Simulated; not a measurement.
# SnZn4P3, a composed functional: a self-consistent calculation at fixed positions

Program: an electronic-structure code (development build), plane waves with its own PAW datasets. The cell is a known structure type with other elements put in, at an estimated volume. It was generated, and needn't be a real material.

## Input

Lengths are in Å, energies in eV and positions fractional. Keys for the starting density, mixing and convergence are left out.

```yaml
crystal:
  lattice:
    - [3.857678, 0.0, 0.0]
    - [0.0, 3.857678, 0.0]
    - [0.0, 0.0, 9.568882]
  atoms:
    - { symbol: Sn, position: [0.0, 0.0, 0.5] }
    - { symbol: Zn, position: [0.0, 0.5, 0.15773] }
    - { symbol: Zn, position: [0.5, 0.0, 0.15773] }
    - { symbol: Zn, position: [0.0, 0.5, 0.84227] }
    - { symbol: Zn, position: [0.5, 0.0, 0.84227] }
    - { symbol: P, position: [0.5, 0.5, 0.28642] }
    - { symbol: P, position: [0.5, 0.5, 0.71358] }
    - { symbol: P, position: [0.0, 0.0, 0.0] }
kpoints:
  mp_grid: { grid: [5, 5, 2], shift: [0.5, 0.5, 0.0] }
magnetization:
  spin_polarized: false
scf:
  occupations: { method: fermi_dirac }
  lower_state_search: "off"
hamiltonian:
  pseudopotentials: { kind: paw }
  xc: { exchange: rpw86, correlation: pbe }
basis:
  ecutwfc: 420
```

## Result

- Free energy: -21772.0523 eV per cell, -2721.5065 eV per atom (its zero depends on the PAW datasets)
- Energy extrapolated to zero smearing: -21772.0274 eV per cell
- Valence electrons: 77
- k-points at the start of the run: 12
- Spin: not polarised

Electrons near each atom are the smooth valence density's integral over a sphere (radii in Å: Sn 1.40, Zn 1.40, P 1.39). The spheres may overlap, only waves up to 11 Å⁻¹ are summed, and the values aren't ionic charges.

| Atom | Electrons |
|---|---|
| Sn 1 | 11.98 |
| Zn 2 | 11.72 |
| Zn 3 | 11.72 |
| Zn 4 | 11.72 |
| Zn 5 | 11.72 |
| P 6 | 4.78 |
| P 7 | 4.78 |
| P 8 | 4.88 |

Long-wave Fourier components of the smooth valence density, as its integral over the cell times exp(-iG·r), in electrons:

| h k l | d, Å | Re | Im |
|---|---|---|---|
| 0 0 1 | 9.569 | 14.5 | 0.00 |
| 0 0 2 | 4.784 | -8.15 | 0.00 |
| 0 1 0 | 3.858 | 6.83 | 0.00 |
| 1 0 0 | 3.858 | 6.83 | 0.00 |
| 0 1 1 | 3.578 | -5.57 | 0.00 |
| 0 1 -1 | 3.578 | -5.57 | 0.00 |
| 1 0 1 | 3.578 | -5.57 | 0.00 |
| 1 0 -1 | 3.578 | -5.57 | 0.00 |
| 0 0 3 | 3.190 | -38.2 | 0.00 |
| 0 1 2 | 3.003 | 13.3 | 0.00 |
| 0 1 -2 | 3.003 | 13.3 | 0.00 |
| 1 0 2 | 3.003 | 13.3 | 0.00 |
| 1 0 -2 | 3.003 | 13.3 | 0.00 |
| 1 1 0 | 2.728 | -20.1 | 0.00 |

This state isn't known to be the ground state.
